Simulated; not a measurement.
# S, PBE: a self-consistent calculation at fixed positions

Program: an electronic-structure code (development build), plane waves with its own PAW datasets. The system is an isolated atom, molecule or cluster in a periodic box.

## Input

Lengths are in Å, energies in eV and positions fractional. Keys for the starting density, mixing and convergence are left out.

```yaml
crystal:
  lattice:
    - [7.918812, 0.0, 0.0]
    - [0.0, 8.246699, 0.0]
    - [0.0, 0.0, 8.287034]
  atoms:
    - { symbol: S, position: [0.52936, 0.370297, 0.825919] }
kpoints:
  mp_grid: { grid: [1, 1, 1], shift: [0.0, 0.0, 0.0] }
magnetization:
  spin_polarized: false
scf:
  occupations: { method: fermi_dirac }
  lower_state_search: "off"
hamiltonian:
  pseudopotentials: { kind: paw }
  xc: pbe
basis:
  ecutwfc: 420
```

## Result

- Free energy: -898.3461 eV per cell, -898.3461 eV per atom (its zero depends on the PAW datasets)
- Energy extrapolated to zero smearing: -898.1552 eV per cell
- Valence electrons: 6
- k-points at the start of the run: 1
- Spin: not polarised

Electrons near each atom are the smooth valence density's integral over a sphere (radii in Å: S 1.32). The spheres may overlap, only waves up to 11 Å⁻¹ are summed, and the values aren't ionic charges.

| Atom | Electrons |
|---|---|
| S 1 | 4.69 |

Long-wave Fourier components of the smooth valence density, as its integral over the cell times exp(-iG·r), in electrons:

| h k l | d, Å | Re | Im |
|---|---|---|---|
| 0 0 1 | 8.287 | 2.44 | 4.72 |
| 0 1 0 | 8.247 | -3.64 | -3.86 |
| 1 0 0 | 7.919 | -5.17 | 0.96 |
| 0 1 1 | 5.846 | 1.56 | -4.45 |
| 0 1 -1 | 5.846 | -4.53 | 1.30 |
| 1 0 1 | 5.725 | -2.87 | -3.68 |
| 1 0 -1 | 5.725 | -1.35 | 4.47 |
| 1 1 0 | 5.712 | 3.77 | 2.75 |
| 1 -1 0 | 5.712 | 2.52 | -3.92 |
| 1 1 1 | 4.703 | -0.63 | 4.10 |
| 1 1 -1 | 4.703 | 3.71 | -1.86 |
| 1 -1 1 | 4.703 | 4.13 | 0.39 |
| 1 -1 -1 | 4.703 | -2.07 | -3.60 |
| 0 0 2 | 4.144 | -2.16 | 3.05 |

This state isn't known to be the ground state.
